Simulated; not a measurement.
# HgAs2O6, r2SCAN: a self-consistent calculation at fixed positions

Program: an electronic-structure code (development build), plane waves with its own PAW datasets. The cell is a known structure type with other elements put in, at an estimated volume, with no exact symmetry. It was generated, and needn't be a real material.

## Input

Lengths are in Å, energies in eV and positions fractional. Keys for the starting density, mixing and convergence are left out.

```yaml
crystal:
  lattice:
    - [5.0056218, 0.04592181, -0.10325648]
    - [-2.46304125, 4.32362471, 0.00779886]
    - [-0.10613281, -0.05201919, 5.1786439]
  atoms:
    - { symbol: Hg, position: [0.009288, 0.972762, 0.992469] }
    - { symbol: As, position: [0.353797, 0.642569, 0.497692] }
    - { symbol: As, position: [0.699214, 0.281948, 0.522947] }
    - { symbol: O, position: [0.43017, 0.006607, 0.299154] }
    - { symbol: O, position: [0.050966, 0.415609, 0.313494] }
    - { symbol: O, position: [0.600433, 0.572572, 0.286732] }
    - { symbol: O, position: [0.007116, 0.624265, 0.714392] }
    - { symbol: O, position: [0.638544, 0.998162, 0.689719] }
    - { symbol: O, position: [0.437807, 0.432539, 0.696733] }
kpoints:
  mp_grid: { grid: [4, 4, 4], shift: [0.5, 0.5, 0.5] }
magnetization:
  spin_polarized: false
scf:
  occupations: { method: fermi_dirac, width: 0.0119 }
  lower_state_search: "off"
hamiltonian:
  pseudopotentials: { kind: paw }
  xc: r2scan
basis:
  ecutwfc: 500
```

## Result

- Free energy: -26959.7241 eV per cell, -2995.5249 eV per atom (its zero depends on the PAW datasets)
- Energy extrapolated to zero smearing: -26959.7241 eV per cell
- Valence electrons: 86
- k-points at the start of the run: 32
- Spin: not polarised

Electrons near each atom are the smooth valence density's integral over a sphere (radii in Å: Hg 1.40, As 1.40, O 0.95). The spheres may overlap, only waves up to 11 Å⁻¹ are summed, and the values aren't ionic charges.

| Atom | Electrons |
|---|---|
| Hg 1 | 18.21 |
| As 2 | 16.67 |
| As 3 | 16.34 |
| O 4 | 5.77 |
| O 5 | 5.88 |
| O 6 | 5.68 |
| O 7 | 5.68 |
| O 8 | 6.04 |
| O 9 | 5.87 |

Long-wave Fourier components of the smooth valence density, as the integral over the cell of the density times exp(-iG·r), in electrons:

| h k l | d, Å | Re | Im |
|---|---|---|---|
| 0 0 1 | 5.175 | -18.3 | 2.32 |
| 1 0 0 | 4.369 | -2.33 | 1.90 |
| 0 1 0 | 4.345 | -1.75 | 1.40 |
| 1 -1 0 | 4.302 | -2.65 | 2.92 |
| 1 0 -1 | 3.416 | 28.7 | -4.08 |
| 0 1 -1 | 3.360 | 23.7 | 3.79 |
| 1 -1 -1 | 3.350 | 25.1 | -9.10 |
| 0 1 1 | 3.296 | 22.8 | 5.42 |
| 1 -1 1 | 3.268 | 27.1 | -9.03 |
| 1 0 1 | 3.266 | 21.1 | -0.83 |
| 0 0 2 | 2.587 | 9.03 | -1.20 |
| 1 1 0 | 2.526 | 19.6 | 5.44 |
| 2 -1 0 | 2.501 | 15.2 | -10.5 |
| 1 -2 0 | 2.488 | 11.0 | -12.4 |

This state isn't known to be the ground state.
